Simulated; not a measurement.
# Ru2O2S2La2, PBE: a self-consistent calculation at fixed positions

Program: an electronic-structure code (development build), plane waves with its own PAW datasets. The cell is a known structure type with other elements put in, at an estimated volume. It was generated, and needn't be a real material.

## Input

Lengths are in Å, energies in eV and positions fractional. Keys for the starting density, mixing and convergence are left out.

```yaml
crystal:
  lattice:
    - [3.90819, 0.0, 0.0]
    - [0.0, 3.90819, 0.0]
    - [0.0, 0.0, 8.7225]
  atoms:
    - { symbol: Ru, position: [0.75, 0.25, 0.5] }
    - { symbol: Ru, position: [0.25, 0.75, 0.5] }
    - { symbol: O, position: [0.75, 0.25, 0.0] }
    - { symbol: O, position: [0.25, 0.75, 0.0] }
    - { symbol: S, position: [0.25, 0.25, 0.6929] }
    - { symbol: S, position: [0.75, 0.75, 0.3071] }
    - { symbol: La, position: [0.25, 0.25, 0.1356] }
    - { symbol: La, position: [0.75, 0.75, 0.8644] }
kpoints:
  mp_grid: { grid: [5, 5, 2], shift: [0.5, 0.5, 0.0] }
magnetization:
  spin_polarized: false
scf:
  occupations: { method: fermi_dirac }
  lower_state_search: "off"
hamiltonian:
  pseudopotentials: { kind: paw }
  xc: pbe
basis:
  ecutwfc: 420
```

## Result

- Free energy: -27204.7764 eV per cell, -3400.5970 eV per atom (its zero depends on the PAW datasets)
- Energy extrapolated to zero smearing: -27204.6366 eV per cell
- Valence electrons: 78
- k-points at the start of the run: 12
- Spin: not polarised

Electrons near each atom are the smooth valence density's integral over a sphere (radii in Å: Ru 1.40, O 0.95, S 1.32, La 1.40). The spheres may overlap, only waves up to 11 Å⁻¹ are summed, and the values aren't ionic charges.

| Atom | Electrons |
|---|---|
| Ru 1 | 15.04 |
| Ru 2 | 15.04 |
| O 3 | 5.80 |
| O 4 | 5.80 |
| S 5 | 5.39 |
| S 6 | 5.39 |
| La 7 | 8.45 |
| La 8 | 8.45 |

Long-wave Fourier components of the smooth valence density, as its integral over the cell times exp(-iG·r), in electrons:

| h k l | d, Å | Re | Im |
|---|---|---|---|
| 0 0 1 | 8.723 | -9.52 | 0.00 |
| 0 0 2 | 4.361 | 27.7 | 0.00 |
| 0 1 1 | 3.567 | -1.70 | 0.00 |
| 0 1 -1 | 3.567 | 1.70 | 0.00 |
| 1 0 1 | 3.567 | -1.70 | 0.00 |
| 1 0 -1 | 3.567 | 1.70 | 0.00 |
| 0 1 2 | 2.910 | -10.8 | 0.00 |
| 0 1 -2 | 2.910 | 10.8 | 0.00 |
| 1 0 2 | 2.910 | -10.8 | 0.00 |
| 1 0 -2 | 2.910 | 10.8 | 0.00 |
| 0 0 3 | 2.908 | -11.9 | 0.00 |
| 1 1 0 | 2.764 | 15.0 | 0.00 |
| 1 -1 0 | 2.764 | -15.0 | 0.00 |
| 1 1 1 | 2.634 | -11.4 | 0.00 |

This state isn't known to be the ground state.
